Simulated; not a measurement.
# Fe2K2S4, PBEsol with spin-orbit coupling: a self-consistent calculation at fixed positions

Program: an electronic-structure code (development build), plane waves with its own PAW datasets. The cell is strained, with displaced atoms. It was generated, and needn't be a real material.

## Input

Lengths are in Å, energies in eV and positions fractional. Keys for the starting density, mixing and convergence are left out.

```yaml
crystal:
  lattice:
    - [3.694347, 5.798147, -0.02512]
    - [3.578113, -5.725487, -0.046132]
    - [2.235676, 0.012627, -4.927711]
  atoms:
    - { symbol: Fe, position: [0.008917, 0.990906, 0.737641], spin: 4, spin_axis: [0.53735, 0.84335, -0.00365] }
    - { symbol: Fe, position: [0.966042, 0.984257, 0.271174], spin: 4, spin_axis: [0.53735, 0.84335, -0.00365] }
    - { symbol: K, position: [0.388457, 0.635368, 0.756138] }
    - { symbol: K, position: [0.695215, 0.423265, 0.21253] }
    - { symbol: S, position: [0.282923, 0.093777, 0.89145] }
    - { symbol: S, position: [0.905415, 0.713158, 0.64968] }
    - { symbol: S, position: [0.722934, 0.913532, 0.110287] }
    - { symbol: S, position: [0.046749, 0.236471, 0.381334] }
kpoints:
  mp_grid: { grid: [3, 3, 4], shift: [0.0, 0.0, 0.5] }
magnetization:
  noncollinear: true
  spin_orbit: true
scf:
  occupations: { method: fermi_dirac }
hamiltonian:
  pseudopotentials: { kind: paw_fr }
  xc: pbesol
basis:
  ecutwfc: 420
```

## Result

- Free energy: -15474.1818 eV per cell, -1934.2727 eV per atom (its zero depends on the PAW datasets)
- Energy extrapolated to zero smearing: -15474.1044 eV per cell
- Valence electrons: 74
- k-points at the start of the run: 36
- Spin: spinor wavefunctions
- Total spin moment of the cell: about (0.0, -0.1, -0.1) μB

Electrons near each atom are the smooth valence density's integral over a sphere (radii in Å: Fe 1.40, K 1.40, S 1.32). The spheres may overlap, only waves up to 11 Å⁻¹ are summed, and the values aren't ionic charges. The spin moments are the program's own, under a smooth weight round each atom that overlaps its neighbours', so an atom can show some of a neighbour's spin and they needn't add up to the total.

| Atom | Electrons | Spin moment (x, y, z), μB |
|---|---|---|
| Fe 1 | 16.69 | 0.38, -0.56, -1.73 |
| Fe 2 | 16.91 | -0.35, 0.50, 1.61 |
| K 3 | 7.81 | 0.00, 0.00, 0.00 |
| K 4 | 7.84 | 0.00, 0.00, 0.00 |
| S 5 | 5.37 | 0.02, -0.01, -0.06 |
| S 6 | 5.75 | 0.03, -0.04, -0.12 |
| S 7 | 5.59 | -0.02, 0.02, 0.09 |
| S 8 | 5.99 | -0.03, 0.04, 0.12 |

Long-wave Fourier components of the smooth valence density, as its integral over the cell times exp(-iG·r), in electrons:

| h k l | d, Å | Re | Im |
|---|---|---|---|
| 1 0 0 | 5.772 | 27.2 | 5.78 |
| 1 -1 0 | 5.761 | 34.8 | 0.00 |
| 0 1 0 | 5.673 | 24.8 | 4.06 |
| 0 0 1 | 4.905 | -0.01 | 0.86 |
| 1 0 1 | 4.682 | 6.73 | -2.13 |
| 0 1 1 | 4.644 | -9.25 | 0.06 |
| 1 -1 -1 | 3.742 | -2.93 | -2.86 |
| 1 -1 1 | 3.728 | -2.15 | -0.58 |
| 1 1 1 | 3.505 | -3.05 | 0.33 |
| 2 -1 0 | 3.348 | 30.5 | -0.52 |
| 1 1 0 | 3.296 | 25.7 | -1.58 |
| 1 -2 0 | 3.290 | 30.0 | 0.06 |
| 1 0 -1 | 3.202 | -20.6 | 2.43 |
| 0 1 -1 | 3.180 | 8.41 | -0.63 |

This state isn't known to be the ground state.
